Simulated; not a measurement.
# Sc4N4, r2SCAN: a self-consistent calculation at fixed positions

Program: an electronic-structure code (development build), plane waves with its own PAW datasets. The cell is disordered. It was generated, and needn't be a real material.

## Input

Lengths are in Å, energies in eV and positions fractional. Keys for the starting density, mixing and convergence are left out.

```yaml
crystal:
  lattice:
    - [4.629147, -0.475049, 0.424304]
    - [-1.20089, 4.647873, 0.795526]
    - [-0.635847, -0.125418, 4.694681]
  atoms:
    - { symbol: Sc, position: [0.323992, 0.767504, 0.446999] }
    - { symbol: Sc, position: [0.241072, 0.312369, 0.915878] }
    - { symbol: Sc, position: [0.812452, 0.499688, 0.152108] }
    - { symbol: Sc, position: [0.629357, 0.980304, 0.919931] }
    - { symbol: "N", position: [0.798217, 0.06345, 0.390691] }
    - { symbol: "N", position: [0.88085, 0.390796, 0.62856] }
    - { symbol: "N", position: [0.874217, 0.768293, 0.625015] }
    - { symbol: "N", position: [0.133979, 0.110779, 0.523425] }
kpoints:
  mp_grid: { grid: [4, 4, 4], shift: [0.0, 0.0, 0.0] }
magnetization:
  spin_polarized: false
scf:
  occupations: { method: tetrahedron }
  lower_state_search: "off"
hamiltonian:
  pseudopotentials: { kind: paw }
  xc: r2scan
basis:
  ecutwfc: 500
```

## Result

- Free energy: -10095.6970 eV per cell, -1261.9621 eV per atom (its zero depends on the PAW datasets)
- Valence electrons: 64
- k-points at the start of the run: 36
- Spin: not polarised

Electrons near each atom are the smooth valence density's integral over a sphere (radii in Å: Sc 1.40, N 1.02). The spheres may overlap, only waves up to 11 Å⁻¹ are summed, and the values aren't ionic charges.

| Atom | Electrons |
|---|---|
| Sc 1 | 9.92 |
| Sc 2 | 9.91 |
| Sc 3 | 9.87 |
| Sc 4 | 9.95 |
| N 5 | 4.88 |
| N 6 | 4.80 |
| N 7 | 4.76 |
| N 8 | 4.85 |

Long-wave Fourier components of the smooth valence density, as the integral over the cell of the density times exp(-iG·r), in electrons:

| h k l | d, Å | Re | Im |
|---|---|---|---|
| 0 0 1 | 4.670 | -1.60 | 2.63 |
| 0 1 0 | 4.535 | 1.90 | -1.24 |
| 1 0 0 | 4.416 | 4.11 | 4.56 |
| 1 -1 0 | 3.850 | -5.29 | 5.71 |
| 0 1 1 | 3.562 | -0.93 | -5.09 |
| 1 0 1 | 3.235 | -2.98 | 4.58 |
| 1 0 -1 | 3.183 | -9.16 | 3.99 |
| 1 -1 -1 | 3.174 | 7.99 | -4.36 |
| 0 1 -1 | 3.013 | -7.64 | -11.6 |
| 1 -1 1 | 2.802 | -0.73 | 5.85 |
| 1 1 0 | 2.749 | -7.69 | -4.45 |
| 1 1 1 | 2.493 | -18.2 | -1.03 |
| 1 -2 0 | 2.351 | -1.16 | 16.8 |
| 0 0 2 | 2.335 | 10.1 | 3.60 |

This state isn't known to be the ground state.
